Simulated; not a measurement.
# Sn3U, PBE: a self-consistent calculation at fixed positions

Program: an electronic-structure code (development build), plane waves with its own PAW datasets. The cell matches entry 1527755 of the Crystallography Open Database, at 1.028 times its volume per atom.

## Input

Lengths are in Å, energies in eV and positions fractional. Keys for the starting density, mixing and convergence are left out.

```yaml
crystal:
  lattice:
    - [4.64563, 0.0, 0.0]
    - [0.0, 4.64563, 0.0]
    - [0.0, 0.0, 4.64563]
  atoms:
    - { symbol: Sn, position: [0.0, 0.5, 0.5] }
    - { symbol: Sn, position: [0.5, 0.0, 0.5] }
    - { symbol: Sn, position: [0.5, 0.5, 0.0] }
    - { symbol: U, position: [0.0, 0.0, 0.0] }
kpoints:
  mp_grid: { grid: [4, 4, 4], shift: [0.0, 0.0, 0.0] }
magnetization:
  spin_polarized: false
scf:
  occupations: { method: fermi_dirac }
  lower_state_search: "off"
hamiltonian:
  pseudopotentials: { kind: paw }
  xc: pbe
basis:
  ecutwfc: 420
```

## Result

- Free energy: -32163.7127 eV per cell, -8040.9282 eV per atom (its zero depends on the PAW datasets)
- Energy extrapolated to zero smearing: -32163.5910 eV per cell
- Valence electrons: 56
- k-points at the start of the run: 10
- Spin: not polarised

Electrons near each atom are the smooth valence density's integral over a sphere (radii in Å: Sn 1.40, U 1.40). The spheres may overlap, only waves up to 11 Å⁻¹ are summed, and the values aren't ionic charges.

| Atom | Electrons |
|---|---|
| Sn 1 | 12.28 |
| Sn 2 | 12.28 |
| Sn 3 | 12.28 |
| U 4 | 10.88 |

Long-wave Fourier components of the smooth valence density, as the integral over the cell of the density times exp(-iG·r), in electrons:

| h k l | d, Å | Re | Im |
|---|---|---|---|
| 0 0 1 | 4.646 | -1.65 | 0.00 |
| 0 1 0 | 4.646 | -1.65 | 0.00 |
| 1 0 0 | 4.646 | -1.65 | 0.00 |
| 0 1 1 | 3.285 | -2.60 | 0.00 |
| 0 1 -1 | 3.285 | -2.60 | 0.00 |
| 1 0 1 | 3.285 | -2.60 | 0.00 |
| 1 0 -1 | 3.285 | -2.60 | 0.00 |
| 1 1 0 | 3.285 | -2.60 | 0.00 |
| 1 -1 0 | 3.285 | -2.60 | 0.00 |
| 1 1 1 | 2.682 | 26.4 | 0.00 |
| 1 1 -1 | 2.682 | 26.4 | 0.00 |
| 1 -1 1 | 2.682 | 26.4 | 0.00 |
| 1 -1 -1 | 2.682 | 26.4 | 0.00 |
| 0 0 2 | 2.323 | 22.0 | 0.00 |

This state isn't known to be the ground state.
